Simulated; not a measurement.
# Bi2LaBrO4, r2SCAN +U: a self-consistent calculation at fixed positions

Program: an electronic-structure code (development build), plane waves with its own PAW datasets. The cell is a known structure type with other elements put in, at an estimated volume. It was generated, and needn't be a real material.

## Input

Lengths are in Å, energies in eV and positions fractional. Keys for the starting density, mixing and convergence are left out.

```yaml
crystal:
  lattice:
    - [3.974714, 0.0, 0.0]
    - [0.0, 3.974714, 0.0]
    - [0.0, 0.0, 9.318244]
  atoms:
    - { symbol: Bi, position: [0.5, 0.5, 0.7234] }
    - { symbol: Bi, position: [0.5, 0.5, 0.2766] }
    - { symbol: La, position: [0.0, 0.0, 0.0] }
    - { symbol: Br, position: [0.0, 0.0, 0.5] }
    - { symbol: O, position: [0.5, 0.0, 0.84] }
    - { symbol: O, position: [0.0, 0.5, 0.84] }
    - { symbol: O, position: [0.5, 0.0, 0.16] }
    - { symbol: O, position: [0.0, 0.5, 0.16] }
kpoints:
  mp_grid: { grid: [5, 5, 2], shift: [0.0, 0.0, 0.0] }
magnetization:
  spin_polarized: false
scf:
  occupations: { method: gaussian, width: 0.2197 }
  lower_state_search: "off"
hamiltonian:
  pseudopotentials: { kind: paw }
  xc: r2scan
  hubbard:
    projectors: all-electron-ortho-atomic
    sites: [{ species: La, l: d, u_eff: 2.19 }]
basis:
  ecutwfc: 500
```

## Result

- Free energy: -36159.2136 eV per cell, -4519.9017 eV per atom (its zero depends on the PAW datasets)
- Energy extrapolated to zero smearing: -36159.2136 eV per cell
- Valence electrons: 72
- k-points at the start of the run: 12
- Spin: not polarised

Electrons near each atom are the smooth valence density's integral over a sphere (radii in Å: Bi 1.40, La 1.40, Br 1.40, O 0.95). The spheres may overlap, only waves up to 11 Å⁻¹ are summed, and the values aren't ionic charges.

| Atom | Electrons |
|---|---|
| Bi 1 | 12.64 |
| Bi 2 | 12.64 |
| La 3 | 8.21 |
| Br 4 | 6.09 |
| O 5 | 5.72 |
| O 6 | 5.72 |
| O 7 | 5.72 |
| O 8 | 5.72 |

Eigenvalues of the Hubbard occupation matrices (for one spin):

- La 3 5d: 0.07 0.10 0.17 0.18 0.18

Long-wave Fourier components of the smooth valence density, as its integral over the cell times exp(-iG·r), in electrons:

| h k l | d, Å | Re | Im |
|---|---|---|---|
| 0 0 1 | 9.318 | 11.2 | 0.00 |
| 0 0 2 | 4.659 | -18.2 | 0.00 |
| 0 1 0 | 3.975 | -9.48 | 0.00 |
| 1 0 0 | 3.975 | -9.48 | 0.00 |
| 0 1 1 | 3.656 | 4.73 | 0.00 |
| 0 1 -1 | 3.656 | 4.73 | 0.00 |
| 1 0 1 | 3.656 | 4.73 | 0.00 |
| 1 0 -1 | 3.656 | 4.73 | 0.00 |
| 0 0 3 | 3.106 | -9.45 | 0.00 |
| 0 1 2 | 3.024 | 21.9 | 0.00 |
| 0 1 -2 | 3.024 | 21.9 | 0.00 |
| 1 0 2 | 3.024 | 21.9 | 0.00 |
| 1 0 -2 | 3.024 | 21.9 | 0.00 |
| 1 1 0 | 2.811 | 3.22 | 0.00 |

This state isn't known to be the ground state.
